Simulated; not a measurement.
# Ir2Te2O2, r2SCAN with spin-orbit coupling: a self-consistent calculation at fixed positions

Program: an electronic-structure code (development build), plane waves with its own PAW datasets. The cell is a known structure type with other elements put in, at an estimated volume. It was generated, and needn't be a real material.

## Input

Lengths are in Å, energies in eV and positions fractional. Keys for the starting density, mixing and convergence are left out.

```yaml
crystal:
  lattice:
    - [3.749071, 0.0, 0.0]
    - [0.0, 3.749071, 0.0]
    - [0.0, 0.0, 6.855556]
  atoms:
    - { symbol: Ir, position: [0.25, 0.25, 0.17116] }
    - { symbol: Ir, position: [0.75, 0.75, 0.82884] }
    - { symbol: Te, position: [0.25, 0.25, 0.63421] }
    - { symbol: Te, position: [0.75, 0.75, 0.36579] }
    - { symbol: O, position: [0.75, 0.25, 0.0] }
    - { symbol: O, position: [0.25, 0.75, 0.0] }
kpoints:
  mp_grid: { grid: [5, 5, 3], shift: [0.5, 0.5, 0.5] }
magnetization:
  noncollinear: true
  spin_orbit: true
scf:
  occupations: { method: fermi_dirac, width: 0.0191 }
hamiltonian:
  pseudopotentials: { kind: paw_fr }
  xc: r2scan
basis:
  ecutwfc: 500
```

## Result

- Free energy: -38944.2292 eV per cell, -6490.7049 eV per atom (its zero depends on the PAW datasets)
- Energy extrapolated to zero smearing: -38944.2232 eV per cell
- Valence electrons: 78
- k-points at the start of the run: 12
- Spin: spinor wavefunctions, with every site's spin moment under 0.01 μB

Electrons near each atom are the smooth valence density's integral over a sphere (radii in Å: Ir 1.40, Te 1.40, O 0.95). The spheres may overlap, only waves up to 11 Å⁻¹ are summed, and the values aren't ionic charges.

| Atom | Electrons |
|---|---|
| Ir 1 | 15.74 |
| Ir 2 | 15.74 |
| Te 3 | 14.03 |
| Te 4 | 14.03 |
| O 5 | 5.58 |
| O 6 | 5.58 |

Long-wave Fourier components of the smooth valence density, as its integral over the cell times exp(-iG·r), in electrons:

| h k l | d, Å | Re | Im |
|---|---|---|---|
| 0 0 1 | 6.856 | 6.91 | 0.00 |
| 0 0 2 | 3.428 | -5.30 | 0.00 |
| 0 1 1 | 3.289 | -3.96 | 0.00 |
| 0 1 -1 | 3.289 | 3.96 | 0.00 |
| 1 0 1 | 3.289 | -3.96 | 0.00 |
| 1 0 -1 | 3.289 | 3.96 | 0.00 |
| 1 1 0 | 2.651 | -26.0 | 0.00 |
| 1 -1 0 | 2.651 | 26.0 | 0.00 |
| 0 1 2 | 2.530 | -29.3 | 0.00 |
| 0 1 -2 | 2.530 | 29.3 | 0.00 |
| 1 0 2 | 2.530 | -29.3 | 0.00 |
| 1 0 -2 | 2.530 | 29.3 | 0.00 |
| 1 1 1 | 2.473 | 10.4 | 0.00 |
| 1 1 -1 | 2.473 | 10.4 | 0.00 |

This state isn't known to be the ground state.
